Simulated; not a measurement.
# N4H8MnCl2, r2SCAN: a self-consistent calculation at fixed positions

Program: an electronic-structure code (development build), plane waves with its own PAW datasets. The cell is strained, with displaced atoms. It was generated, and needn't be a real material.

## Input

Lengths are in Å, energies in eV and positions fractional. Keys for the starting density, mixing and convergence are left out.

```yaml
crystal:
  lattice:
    - [4.476876, 3.938836, 0.035064]
    - [4.428603, -3.884114, -0.038425]
    - [1.125945, -0.031018, -4.067169]
  atoms:
    - { symbol: "N", position: [0.244478, 0.840065, 0.63025] }
    - { symbol: "N", position: [0.152509, 0.746439, 0.374068] }
    - { symbol: "N", position: [0.755675, 0.141069, 0.394942] }
    - { symbol: "N", position: [0.841534, 0.263583, 0.592034] }
    - { symbol: H, position: [0.336997, 0.991365, 0.468964] }
    - { symbol: H, position: [0.005965, 0.666722, 0.539089] }
    - { symbol: H, position: [0.684449, 0.021043, 0.516583] }
    - { symbol: H, position: [0.989074, 0.34148, 0.471575] }
    - { symbol: Mn, position: [0.994727, 0.990745, 0.003759] }
    - { symbol: Cl, position: [0.27273, 0.277184, 0.99566] }
    - { symbol: Cl, position: [0.714739, 0.714841, 0.010295] }
    - { symbol: H, position: [0.362872, 0.7397, 0.717478] }
    - { symbol: H, position: [0.271175, 0.639412, 0.278355] }
    - { symbol: H, position: [0.634372, 0.290619, 0.298839] }
    - { symbol: H, position: [0.731339, 0.361056, 0.698027] }
kpoints:
  mp_grid: { grid: [3, 3, 5], shift: [0.5, 0.5, 0.5] }
magnetization:
  spin_polarized: false
scf:
  occupations: { method: fermi_dirac }
  lower_state_search: "off"
hamiltonian:
  pseudopotentials: { kind: paw }
  xc: r2scan
basis:
  ecutwfc: 500
```

## Result

- Free energy: -7740.2932 eV per cell, -516.0195 eV per atom (its zero depends on the PAW datasets)
- Energy extrapolated to zero smearing: -7740.1664 eV per cell
- Valence electrons: 57
- k-points at the start of the run: 23
- Spin: not polarised

Electrons near each atom are the smooth valence density's integral over a sphere (radii in Å: N 1.02, H 0.66, Mn 1.40, Cl 1.28). The spheres may overlap, only waves up to 11 Å⁻¹ are summed, and the values aren't ionic charges.

| Atom | Electrons |
|---|---|
| N 1 | 5.37 |
| N 2 | 5.36 |
| N 3 | 5.60 |
| N 4 | 5.64 |
| H 5 | 0.78 |
| H 6 | 0.82 |
| H 7 | 1.26 |
| H 8 | 0.92 |
| Mn 9 | 14.30 |
| Cl 10 | 6.23 |
| Cl 11 | 6.23 |
| H 12 | 1.12 |
| H 13 | 1.05 |
| H 14 | 0.79 |
| H 15 | 1.15 |

Long-wave Fourier components of the smooth valence density, as its integral over the cell times exp(-iG·r), in electrons:

| h k l | d, Å | Re | Im |
|---|---|---|---|
| 1 0 0 | 5.830 | 16.2 | 0.51 |
| 0 1 0 | 5.732 | 15.3 | 0.98 |
| 1 1 0 | 4.290 | 17.3 | 0.75 |
| 0 0 1 | 4.066 | 6.39 | -0.66 |
| 1 -1 0 | 3.911 | 4.97 | -0.23 |
| 0 1 1 | 3.666 | 7.08 | 1.15 |
| 1 0 1 | 3.633 | 7.17 | -1.36 |
| 1 1 1 | 3.447 | 1.28 | 0.27 |
| 1 0 -1 | 3.100 | 4.73 | -0.20 |
| 0 1 -1 | 3.051 | 5.61 | 1.59 |
| 2 0 0 | 2.915 | -5.93 | 0.24 |
| 0 2 0 | 2.866 | -5.16 | 1.18 |
| 1 -1 -1 | 2.845 | 25.4 | 0.02 |
| 1 -1 1 | 2.793 | 25.9 | -1.07 |

This state isn't known to be the ground state.
